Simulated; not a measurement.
# TbB6, PBE: a self-consistent calculation at fixed positions

Program: an electronic-structure code (development build), plane waves with its own PAW datasets. The cell is a crystal's, with a point defect. It was generated, and needn't be a real material.

## Input

Lengths are in Å, energies in eV and positions fractional. Keys for the starting density, mixing and convergence are left out.

```yaml
crystal:
  lattice:
    - [4.146645, -0.021818, -0.039845]
    - [-0.021818, 4.334143, -0.002444]
    - [-0.039845, -0.002444, 4.325294]
  atoms:
    - { symbol: Tb, position: [0.508777, 0.446981, 0.526538] }
    - { symbol: B, position: [0.023847, 0.984748, 0.309254] }
    - { symbol: B, position: [0.049127, 0.003554, 0.735607] }
    - { symbol: B, position: [0.277724, 0.026445, 0.971226] }
    - { symbol: B, position: [0.685481, 0.972638, 0.979617] }
    - { symbol: B, position: [0.972566, 0.321417, 0.051302] }
    - { symbol: B, position: [0.032133, 0.704083, 0.95621] }
kpoints:
  mp_grid: { grid: [4, 4, 4], shift: [0.0, 0.0, 0.5] }
magnetization:
  spin_polarized: false
scf:
  occupations: { method: fermi_dirac }
  lower_state_search: "off"
hamiltonian:
  pseudopotentials: { kind: paw }
  xc: pbe
basis:
  ecutwfc: 420
```

## Result

- Free energy: -10874.2218 eV per cell, -1553.4603 eV per atom (its zero depends on the PAW datasets)
- Energy extrapolated to zero smearing: -10873.7990 eV per cell
- Valence electrons: 37
- k-points at the start of the run: 32
- Spin: not polarised

Electrons near each atom are the smooth valence density's integral over a sphere (radii in Å: Tb 1.40, B 1.15). The spheres may overlap, only waves up to 11 Å⁻¹ are summed, and the values aren't ionic charges.

| Atom | Electrons |
|---|---|
| Tb 1 | 16.76 |
| B 2 | 3.02 |
| B 3 | 3.80 |
| B 4 | 3.90 |
| B 5 | 3.11 |
| B 6 | 3.11 |
| B 7 | 3.43 |

Long-wave Fourier components of the smooth valence density, as the integral over the cell of the density times exp(-iG·r), in electrons:

| h k l | d, Å | Re | Im |
|---|---|---|---|
| 0 1 0 | 4.334 | -6.81 | -4.49 |
| 0 0 1 | 4.325 | -7.07 | 3.16 |
| 1 0 0 | 4.146 | -7.42 | -0.39 |
| 0 1 -1 | 3.063 | 12.2 | 5.06 |
| 0 1 1 | 3.059 | 12.3 | 2.78 |
| 1 0 -1 | 3.021 | 12.3 | 1.33 |
| 1 -1 0 | 3.011 | 11.7 | -5.48 |
| 1 1 0 | 2.981 | 12.1 | 2.48 |
| 1 0 1 | 2.965 | 12.9 | -2.69 |
| 1 -1 -1 | 2.486 | -12.2 | 1.93 |
| 1 1 -1 | 2.471 | -10.4 | -4.31 |
| 1 -1 1 | 2.457 | -9.32 | 5.23 |
| 1 1 1 | 2.438 | -11.5 | -1.12 |
| 0 2 0 | 2.167 | 8.51 | 5.52 |

This state isn't known to be the ground state. Spin polarisation was switched off, and a magnetic state may lie much lower.
